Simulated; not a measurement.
# Se, a composed functional: a self-consistent calculation at fixed positions

Program: an electronic-structure code (development build), plane waves with its own PAW datasets. The system is an isolated atom, molecule or cluster in a periodic box.

## Input

Lengths are in Å, energies in eV and positions fractional. Keys for the starting density, mixing and convergence are left out.

```yaml
crystal:
  lattice:
    - [8.672211, 0.0, 0.0]
    - [0.0, 9.044774, 0.0]
    - [0.0, 0.0, 8.540944]
  atoms:
    - { symbol: Se, position: [0.5, 0.5, 0.5], spin: 2.0 }
kpoints:
  mp_grid: { grid: [1, 1, 1], shift: [0, 0, 0] }
magnetization:
  spin_polarized: true
scf:
  occupations: { method: fermi_dirac }
hamiltonian:
  pseudopotentials: { kind: paw }
  xc: { exchange: pbe, correlation: pbe, exx: { coeff: 0.43 } }
basis:
  ecutwfc: 420
```

## Result

- Free energy: -5469.2033 eV per cell, -5469.2033 eV per atom (its zero depends on the PAW datasets)
- Energy extrapolated to zero smearing: -5469.2033 eV per cell
- Valence electrons: 16
- k-points at the start of the run: 1
- Spin: collinear
- Total spin moment of the cell: about 2.0 μB

Electrons near each atom are the smooth valence density's integral over a sphere (radii in Å: Se 1.40). The spheres may overlap, only waves up to 11 Å⁻¹ are summed, and the values aren't ionic charges. The spin moments are the program's own, from other spheres that don't overlap.

| Atom | Electrons | Spin moment, μB |
|---|---|---|
| Se 1 | 14.48 | 2.00 |

Long-wave Fourier components of the smooth valence density, as its integral over the cell times exp(-iG·r), in electrons:

| h k l | d, Å | Re | Im |
|---|---|---|---|
| 0 1 0 | 9.045 | -15.1 | 0.00 |
| 1 0 0 | 8.672 | -15.2 | 0.00 |
| 0 0 1 | 8.541 | -15.1 | 0.00 |
| 1 1 0 | 6.260 | 14.3 | 0.00 |
| 1 -1 0 | 6.260 | 14.3 | 0.00 |
| 0 1 1 | 6.210 | 14.3 | 0.00 |
| 0 1 -1 | 6.210 | 14.3 | 0.00 |
| 1 0 1 | 6.085 | 14.4 | 0.00 |
| 1 0 -1 | 6.085 | 14.4 | 0.00 |
| 1 1 1 | 5.049 | -13.6 | 0.00 |
| 1 1 -1 | 5.049 | -13.6 | 0.00 |
| 1 -1 1 | 5.049 | -13.6 | 0.00 |
| 1 -1 -1 | 5.049 | -13.6 | 0.00 |
| 0 2 0 | 4.522 | 12.9 | 0.00 |

This state isn't known to be the ground state.
